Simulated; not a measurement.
# PrO2, PBE +U: a self-consistent calculation at fixed positions

Program: an electronic-structure code (development build), plane waves with its own PAW datasets. The cell is a known structure type with other elements put in, at an estimated volume. It was generated, and needn't be a real material.

## Input

Lengths are in Å, energies in eV and positions fractional. Keys for the starting density, mixing and convergence are left out.

```yaml
crystal:
  lattice:
    - [0.0, 2.65296993, 2.65296993]
    - [2.65296993, 0.0, 2.65296993]
    - [2.65296993, 2.65296993, 0.0]
  atoms:
    - { symbol: Pr, position: [0.0, 0.0, 0.0], spin: 2.0 }
    - { symbol: O, position: [0.25, 0.25, 0.25] }
    - { symbol: O, position: [0.75, 0.75, 0.75] }
kpoints:
  mp_grid: { grid: [6, 6, 6], shift: [0.0, 0.0, 0.0] }
magnetization:
  spin_polarized: true
scf:
  occupations: { method: fermi_dirac }
hamiltonian:
  pseudopotentials: { kind: paw }
  xc: pbe
  hubbard:
    sites: [{ species: Pr, l: f, u_eff: 2.54 }]
    projectors: all-electron-ortho-atomic
basis:
  ecutwfc: 420
```

## Result

- Free energy: -8072.6140 eV per cell, -2690.8713 eV per atom (its zero depends on the PAW datasets)
- Energy extrapolated to zero smearing: -8072.6138 eV per cell
- Valence electrons: 25
- k-points at the start of the run: 112 (the crystal's symmetry wasn't imposed)
- Spin: collinear
- Total spin moment of the cell: about 1.0 μB

Electrons near each atom are the smooth valence density's integral over a sphere (radii in Å: Pr 1.40, O 0.95). The spheres may overlap, only waves up to 11 Å⁻¹ are summed, and the values aren't ionic charges. The spin moments are the program's own, from other spheres that don't overlap.

| Atom | Electrons | Spin moment, μB |
|---|---|---|
| Pr 1 | 10.63 | 1.05 |
| O 2 | 5.73 | -0.05 |
| O 3 | 5.73 | -0.05 |

Eigenvalues of the Hubbard occupation matrices (spin up; spin down):

- Pr 1 4f: 0.06 0.06 0.09 0.09 0.10 0.19 0.98; 0.03 0.04 0.04 0.06 0.06 0.07 0.15

Long-wave Fourier components of the smooth valence density, as its integral over the cell times exp(-iG·r), in electrons:

| h k l | d, Å | Re | Im |
|---|---|---|---|
| 0 0 1 | 3.063 | 5.73 | 0.00 |
| 0 1 0 | 3.063 | 5.73 | 0.00 |
| 1 0 0 | 3.063 | 5.73 | 0.00 |
| 1 1 1 | 3.063 | 5.73 | 0.00 |
| 0 1 1 | 2.653 | -3.79 | 0.00 |
| 1 0 1 | 2.653 | -3.81 | 0.00 |
| 1 1 0 | 2.653 | -3.79 | 0.00 |
| 0 1 -1 | 1.876 | 7.36 | 0.00 |
| 1 0 -1 | 1.876 | 7.32 | 0.00 |
| 1 1 2 | 1.876 | 7.36 | 0.00 |
| 1 2 1 | 1.876 | 7.32 | 0.00 |
| 1 -1 0 | 1.876 | 7.36 | 0.00 |
| 2 1 1 | 1.876 | 7.36 | 0.00 |
| 0 1 2 | 1.600 | 0.77 | 0.00 |

This state isn't known to be the ground state. An open f shell has many self-consistent states, and a run often ends in a higher one.
